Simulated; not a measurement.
# RhLi2Cl2, PBEsol with spin-orbit coupling: a self-consistent calculation at fixed positions

Program: an electronic-structure code (development build), plane waves with its own PAW datasets. The cell is a known structure type with other elements put in, at an estimated volume. It was generated, and needn't be a real material.

## Input

Lengths are in Å, energies in eV and positions fractional. Keys for the starting density, mixing and convergence are left out.

```yaml
crystal:
  lattice:
    - [0.0, 3.450283, 0.0]
    - [4.647142, 0.0, 0.0]
    - [2.323571, 1.725141, -5.60314]
  atoms:
    - { symbol: Rh, position: [0.0, 0.5, 0.0], spin: 1, spin_axis: [0.36845, 0.27356, -0.88849] }
    - { symbol: Li, position: [0.293, 0.793, 0.414] }
    - { symbol: Li, position: [0.707, 0.207, 0.586] }
    - { symbol: Cl, position: [0.356, 0.356, 0.288] }
    - { symbol: Cl, position: [0.644, 0.644, 0.712] }
kpoints:
  mp_grid: { grid: [6, 4, 3], shift: [0.5, 0.0, 0.0] }
magnetization:
  noncollinear: true
  spin_orbit: true
scf:
  occupations: { method: fermi_dirac, width: 0.0284 }
hamiltonian:
  pseudopotentials: { kind: paw_fr }
  xc: pbesol
basis:
  ecutwfc: 420
```

## Result

- Free energy: -8870.9841 eV per cell, -1774.1968 eV per atom (its zero depends on the PAW datasets)
- Energy extrapolated to zero smearing: -8870.9820 eV per cell
- Valence electrons: 37
- k-points at the start of the run: 36
- Spin: spinor wavefunctions
- Total spin moment of the cell: about (0.1, 0.2, -0.8) μB

Electrons near each atom are the smooth valence density's integral over a sphere (radii in Å: Rh 1.40, Li 1.40, Cl 1.28). The spheres may overlap, only waves up to 11 Å⁻¹ are summed, and the values aren't ionic charges. The spin moments are the program's own, under a smooth weight round each atom that overlaps its neighbours', so an atom can show some of a neighbour's spin and they needn't add up to the total.

| Atom | Electrons | Spin moment (x, y, z), μB |
|---|---|---|
| Rh 1 | 16.37 | 0.08, 0.15, -0.53 |
| Li 2 | 2.81 | 0.00, 0.01, -0.02 |
| Li 3 | 2.81 | 0.00, 0.01, -0.02 |
| Cl 4 | 6.41 | 0.01, 0.03, -0.09 |
| Cl 5 | 6.41 | 0.01, 0.03, -0.09 |

Long-wave Fourier components of the smooth valence density, as its integral over the cell times exp(-iG·r), in electrons:

| h k l | d, Å | Re | Im |
|---|---|---|---|
| 0 0 1 | 5.603 | 7.99 | 0.00 |
| 0 1 0 | 4.293 | -18.4 | 0.00 |
| 0 1 1 | 4.293 | -18.4 | 0.00 |
| 1 0 0 | 3.297 | 5.85 | 0.00 |
| 1 0 1 | 3.297 | 5.85 | 0.00 |
| 0 1 2 | 2.912 | -6.89 | 0.00 |
| 0 1 -1 | 2.912 | -6.89 | 0.00 |
| 0 0 2 | 2.802 | 6.47 | 0.00 |
| 1 1 1 | 2.770 | -7.38 | 0.00 |
| 1 -1 0 | 2.770 | -7.38 | 0.00 |
| 1 0 -1 | 2.534 | 16.5 | 0.00 |
| 1 0 2 | 2.534 | 16.5 | 0.00 |
| 1 1 0 | 2.483 | -7.37 | 0.00 |
| 1 -1 -1 | 2.483 | -7.37 | 0.00 |

This state isn't known to be the ground state.
